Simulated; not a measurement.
# YbIn3, r2SCANh: a self-consistent calculation at fixed positions

Program: an electronic-structure code (development build), plane waves with its own PAW datasets. The cell matches entry 2310955 of the Crystallography Open Database, at 1.016 times its volume per atom.

## Input

Lengths are in Å, energies in eV and positions fractional. Keys for the starting density, mixing and convergence are left out.

```yaml
crystal:
  lattice:
    - [4.64033553, 0.0, 0.0]
    - [0.0, 4.64033553, 0.0]
    - [0.0, 0.0, 4.64033553]
  atoms:
    - { symbol: Yb, position: [0.0, 0.0, 0.0], spin: 1.0 }
    - { symbol: In, position: [0.0, 0.5, 0.5] }
    - { symbol: In, position: [0.5, 0.0, 0.5] }
    - { symbol: In, position: [0.5, 0.5, 0.0] }
kpoints:
  mp_grid: { grid: [2, 2, 2], shift: [0, 0, 0] }
magnetization:
  spin_polarized: true
scf:
  occupations: { method: fermi_dirac }
hamiltonian:
  pseudopotentials: { kind: paw }
  xc: r2scanh
basis:
  ecutwfc: 500
```

## Result

The hybrid ran on the mesh above. Its free energy and density were then corrected to a 4×4×4 mesh, by adding the change that an r2SCAN run showed between the two meshes.

- Free energy: -30640.7495 eV per cell, -7660.1874 eV per atom (its zero depends on the PAW datasets)
- Valence electrons: 63
- Spin: collinear
- Total spin moment of the cell: about -0.2 μB

Electrons near each atom are the smooth valence density's integral over a sphere (radii in Å: Yb 1.40, In 1.40). The spheres may overlap, only waves up to 11 Å⁻¹ are summed, and the values aren't ionic charges. The spin moments are the program's own, from other spheres that don't overlap.

| Atom | Electrons | Spin moment, μB |
|---|---|---|
| Yb 1 | 22.08 | -0.04 |
| In 2 | 11.44 | 0.01 |
| In 3 | 11.44 | 0.01 |
| In 4 | 11.46 | -0.08 |

Long-wave Fourier components of the smooth valence density, as its integral over the cell times exp(-iG·r), in electrons:

| h k l | d, Å | Re | Im |
|---|---|---|---|
| 0 0 1 | 4.640 | 9.96 | 0.00 |
| 0 1 0 | 4.640 | 9.91 | 0.00 |
| 1 0 0 | 4.640 | 9.91 | 0.00 |
| 0 1 1 | 3.281 | 9.09 | 0.00 |
| 0 1 -1 | 3.281 | 9.09 | 0.00 |
| 1 0 1 | 3.281 | 9.09 | 0.00 |
| 1 0 -1 | 3.281 | 9.09 | 0.00 |
| 1 1 0 | 3.281 | 9.10 | 0.00 |
| 1 -1 0 | 3.281 | 9.10 | 0.00 |
| 1 1 1 | 2.679 | 35.6 | 0.00 |
| 1 1 -1 | 2.679 | 35.6 | 0.00 |
| 1 -1 1 | 2.679 | 35.6 | 0.00 |
| 1 -1 -1 | 2.679 | 35.6 | 0.00 |
| 0 0 2 | 2.320 | 31.1 | 0.00 |

This state isn't known to be the ground state.
